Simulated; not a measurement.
# SH2, r2SCAN: a self-consistent calculation at fixed positions

Program: an electronic-structure code (development build), plane waves with its own PAW datasets. The system is an isolated atom, molecule or cluster in a periodic box.

## Input

Lengths are in Å, energies in eV and positions fractional. Keys for the starting density, mixing and convergence are left out.

```yaml
crystal:
  lattice:
    - [12.051079, 0.0, 0.0]
    - [0.0, 12.8925, 0.0]
    - [0.0, 0.0, 12.731486]
  atoms:
    - { symbol: S, position: [0.505152845, 0.546625397, 0.547006397] }
    - { symbol: H, position: [0.474104288, 0.443162189, 0.551233182] }
    - { symbol: H, position: [0.525895712, 0.556837811, 0.448766818] }
kpoints:
  mp_grid: { grid: [1, 1, 1], shift: [0.0, 0.0, 0.0] }
magnetization:
  spin_polarized: false
scf:
  occupations: { method: fermi_dirac }
  lower_state_search: "off"
hamiltonian:
  pseudopotentials: { kind: paw }
  xc: r2scan
basis:
  ecutwfc: 500
```

## Result

- Free energy: -937.8558 eV per cell, -312.6186 eV per atom (its zero depends on the PAW datasets)
- Energy extrapolated to zero smearing: -937.8558 eV per cell
- Valence electrons: 8
- k-points at the start of the run: 1
- Spin: not polarised

Electrons near each atom are the smooth valence density's integral over a sphere (radii in Å: S 1.32, H 0.66). The spheres may overlap, only waves up to 11 Å⁻¹ are summed, and the values aren't ionic charges.

| Atom | Electrons |
|---|---|
| S 1 | 5.65 |
| H 2 | 0.71 |
| H 3 | 0.82 |

Long-wave Fourier components of the smooth valence density, as its integral over the cell times exp(-iG·r), in electrons:

| h k l | d, Å | Re | Im |
|---|---|---|---|
| 0 1 0 | 12.893 | -7.32 | 1.72 |
| 0 0 1 | 12.732 | -7.33 | 1.74 |
| 1 0 0 | 12.051 | -7.55 | 0.19 |
| 0 1 1 | 9.059 | 6.40 | -3.15 |
| 0 1 -1 | 9.059 | 7.03 | 0.02 |
| 1 1 0 | 8.804 | 6.81 | -1.80 |
| 1 -1 0 | 8.804 | 7.03 | 1.44 |
| 1 0 1 | 8.752 | 6.93 | -1.80 |
| 1 0 -1 | 8.752 | 6.92 | 1.46 |
| 1 1 1 | 7.241 | -5.95 | 3.11 |
| 1 1 -1 | 7.241 | -6.53 | 0.16 |
| 1 -1 1 | 7.241 | -6.74 | 0.18 |
| 1 -1 -1 | 7.241 | -6.15 | -2.81 |
| 0 2 0 | 6.446 | 5.57 | -2.87 |

This state isn't known to be the ground state.
